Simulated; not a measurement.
# BiAg2Cl6, r2SCAN: a self-consistent calculation at fixed positions

Program: an electronic-structure code (development build), plane waves with its own PAW datasets. The cell is a known structure type with other elements put in, then strained and with its atoms displaced. It was generated, and needn't be a real material.

## Input

Lengths are in Å, energies in eV and positions fractional. Keys for the starting density, mixing and convergence are left out.

```yaml
crystal:
  lattice:
    - [6.724708, 0.138652, 0.193396]
    - [-3.242278, 5.776375, 0.077857]
    - [-3.158245, 2.05025, 5.969305]
  atoms:
    - { symbol: Bi, position: [0.501896, 0.510835, 0.512249] }
    - { symbol: Ag, position: [0.768437, 0.225493, 0.288915] }
    - { symbol: Ag, position: [0.228374, 0.761993, 0.722802] }
    - { symbol: Cl, position: [0.347007, 0.236812, 0.252266] }
    - { symbol: Cl, position: [0.735964, 0.840857, 0.275886] }
    - { symbol: Cl, position: [0.150018, 0.608254, 0.257548] }
    - { symbol: Cl, position: [0.633057, 0.709591, 0.73264] }
    - { symbol: Cl, position: [0.253979, 0.152054, 0.758219] }
    - { symbol: Cl, position: [0.841002, 0.36742, 0.731683] }
kpoints:
  mp_grid: { grid: [3, 4, 3], shift: [0.5, 0.5, 0.5] }
magnetization:
  spin_polarized: false
scf:
  occupations: { method: fermi_dirac }
  lower_state_search: "off"
hamiltonian:
  pseudopotentials: { kind: paw }
  xc: r2scan
basis:
  ecutwfc: 500
```

## Result

- Free energy: -34124.4005 eV per cell, -3791.6001 eV per atom (its zero depends on the PAW datasets)
- Energy extrapolated to zero smearing: -34124.3418 eV per cell
- Valence electrons: 95
- k-points at the start of the run: 18
- Spin: not polarised

Electrons near each atom are the smooth valence density's integral over a sphere (radii in Å: Bi 1.40, Ag 1.40, Cl 1.28). The spheres may overlap, only waves up to 11 Å⁻¹ are summed, and the values aren't ionic charges.

| Atom | Electrons |
|---|---|
| Bi 1 | 13.14 |
| Ag 2 | 17.83 |
| Ag 3 | 17.76 |
| Cl 4 | 6.16 |
| Cl 5 | 6.33 |
| Cl 6 | 6.25 |
| Cl 7 | 6.43 |
| Cl 8 | 6.24 |
| Cl 9 | 6.24 |

Long-wave Fourier components of the smooth valence density, as its integral over the cell times exp(-iG·r), in electrons:

| h k l | d, Å | Re | Im |
|---|---|---|---|
| 0 0 1 | 5.993 | -21.5 | 1.09 |
| 1 0 0 | 5.755 | -9.11 | -0.21 |
| 0 1 0 | 5.460 | -10.8 | 0.11 |
| 1 -1 -1 | 5.425 | -15.9 | -3.09 |
| 0 1 1 | 5.026 | -14.7 | -3.88 |
| 1 -1 0 | 4.869 | -12.9 | 1.08 |
| 1 0 -1 | 4.779 | -14.0 | -2.23 |
| 1 0 1 | 3.719 | 31.0 | -3.43 |
| 1 -1 -2 | 3.504 | 31.2 | 2.34 |
| 0 1 -1 | 3.467 | 31.0 | 1.93 |
| 1 1 0 | 3.424 | 24.6 | -0.94 |
| 2 -1 -1 | 3.357 | 25.4 | 0.76 |
| 1 -2 -1 | 3.311 | 25.9 | 4.05 |
| 0 1 2 | 3.142 | 1.06 | 3.49 |

This state isn't known to be the ground state.
